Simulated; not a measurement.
# LiZnP, PBE: a self-consistent calculation at fixed positions

Program: an electronic-structure code (development build), plane waves with its own PAW datasets. The cell is strained, with displaced atoms. It was generated, and needn't be a real material.

## Input

Lengths are in Å, energies in eV and positions fractional. Keys for the starting density, mixing and convergence are left out.

```yaml
crystal:
  lattice:
    - [0.048213, 2.998384, 2.884225]
    - [3.017689, 0.026547, 2.90589]
    - [3.015321, 3.017682, 0.028915]
  atoms:
    - { symbol: Li, position: [0.749957, 0.742203, 0.745018] }
    - { symbol: Zn, position: [0.220064, 0.2586, 0.247182] }
    - { symbol: P, position: [0.00452, 0.966808, 0.014159] }
kpoints:
  mp_grid: { grid: [5, 5, 5], shift: [0.0, 0.0, 0.5] }
magnetization:
  spin_polarized: false
scf:
  occupations: { method: fermi_dirac }
  lower_state_search: "off"
hamiltonian:
  pseudopotentials: { kind: paw }
  xc: pbe
basis:
  ecutwfc: 420
```

## Result

- Free energy: -4280.9787 eV per cell, -1426.9929 eV per atom (its zero depends on the PAW datasets)
- Energy extrapolated to zero smearing: -4280.9786 eV per cell
- Valence electrons: 20
- k-points at the start of the run: 63
- Spin: not polarised

Electrons near each atom are the smooth valence density's integral over a sphere (radii in Å: Li 1.40, Zn 1.40, P 1.39). The spheres may overlap, only waves up to 11 Å⁻¹ are summed, and the values aren't ionic charges.

| Atom | Electrons |
|---|---|
| Li 1 | 2.84 |
| Zn 2 | 11.23 |
| P 3 | 4.56 |

Long-wave Fourier components of the smooth valence density, as the integral over the cell of the density times exp(-iG·r), in electrons:

| h k l | d, Å | Re | Im |
|---|---|---|---|
| 1 1 1 | 3.451 | 1.18 | 7.15 |
| 0 1 0 | 3.411 | 1.72 | -6.49 |
| 0 0 1 | 3.406 | 2.40 | -7.20 |
| 1 0 0 | 3.377 | 3.94 | -6.88 |
| 1 0 1 | 2.994 | -8.27 | -2.00 |
| 0 1 1 | 2.992 | -8.43 | 0.38 |
| 1 1 0 | 2.880 | -8.34 | -0.89 |
| 1 1 2 | 2.133 | 8.61 | 1.31 |
| 1 -1 0 | 2.100 | 8.36 | 1.44 |
| 1 2 1 | 2.093 | 8.48 | 0.95 |
| 2 1 1 | 2.078 | 8.09 | 2.35 |
| 0 1 -1 | 2.074 | 8.43 | -0.35 |
| 1 0 -1 | 2.057 | 8.29 | 1.09 |
| 1 2 2 | 1.815 | 0.45 | -4.41 |

This state isn't known to be the ground state.
